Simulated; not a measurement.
# Sc4Si4, a composed functional: a self-consistent calculation at fixed positions

Program: an electronic-structure code (development build), plane waves with its own PAW datasets. The cell is a known structure type with other elements put in, at an estimated volume. It was generated, and needn't be a real material.

## Input

Lengths are in Å, energies in eV and positions fractional. Keys for the starting density, mixing and convergence are left out.

```yaml
crystal:
  lattice:
    - [5.021139, 0.0, 0.0]
    - [0.0, 5.021139, 0.0]
    - [0.0, 0.0, 5.021139]
  atoms:
    - { symbol: Sc, position: [0.136, 0.136, 0.136] }
    - { symbol: Sc, position: [0.364, 0.864, 0.636] }
    - { symbol: Sc, position: [0.636, 0.364, 0.864] }
    - { symbol: Sc, position: [0.864, 0.636, 0.364] }
    - { symbol: Si, position: [0.846, 0.846, 0.846] }
    - { symbol: Si, position: [0.654, 0.154, 0.346] }
    - { symbol: Si, position: [0.346, 0.654, 0.154] }
    - { symbol: Si, position: [0.154, 0.346, 0.654] }
kpoints:
  mp_grid: { grid: [2, 2, 2], shift: [0, 0, 0] }
magnetization:
  spin_polarized: false
scf:
  occupations: { method: fermi_dirac }
hamiltonian:
  pseudopotentials: { kind: paw }
  xc: { exchange: pbesol, correlation: pbesol, exx: { coeff: 0.244 } }
basis:
  ecutwfc: 420
```

## Result

The hybrid ran on the mesh above. Its free energy and density were then corrected to a 4×4×4 mesh, by adding the change that a PBEsol run showed between the two meshes.

- Free energy: -10980.3445 eV per cell, -1372.5431 eV per atom (its zero depends on the PAW datasets)
- Valence electrons: 60
- k-points at the start of the run: 4
- Spin: not polarised

Electrons near each atom are the smooth valence density's integral over a sphere (radii in Å: Sc 1.40, Si 1.40). The spheres may overlap, only waves up to 11 Å⁻¹ are summed, and the values aren't ionic charges.

| Atom | Electrons |
|---|---|
| Sc 1 | 9.93 |
| Sc 2 | 9.93 |
| Sc 3 | 9.93 |
| Sc 4 | 9.93 |
| Si 5 | 3.55 |
| Si 6 | 3.55 |
| Si 7 | 3.55 |
| Si 8 | 3.55 |

Long-wave Fourier components of the smooth valence density, as its integral over the cell times exp(-iG·r), in electrons:

| h k l | d, Å | Re | Im |
|---|---|---|---|
| 0 1 1 | 3.550 | 0.00 | -11.2 |
| 0 1 -1 | 3.550 | 0.00 | -11.2 |
| 1 0 1 | 3.550 | 0.00 | -11.2 |
| 1 0 -1 | 3.550 | 0.00 | 11.2 |
| 1 1 0 | 3.550 | 0.00 | -11.2 |
| 1 -1 0 | 3.550 | 0.00 | -11.2 |
| 1 1 1 | 2.899 | 7.85 | 8.24 |
| 1 1 -1 | 2.899 | 7.85 | -8.24 |
| 1 -1 1 | 2.899 | 7.85 | -8.24 |
| 1 -1 -1 | 2.899 | 7.85 | 8.24 |
| 0 0 2 | 2.511 | -3.76 | 0.00 |
| 0 2 0 | 2.511 | -3.76 | 0.00 |
| 2 0 0 | 2.511 | -3.76 | 0.00 |
| 0 1 2 | 2.245 | 0.00 | -11.8 |

This state isn't known to be the ground state.
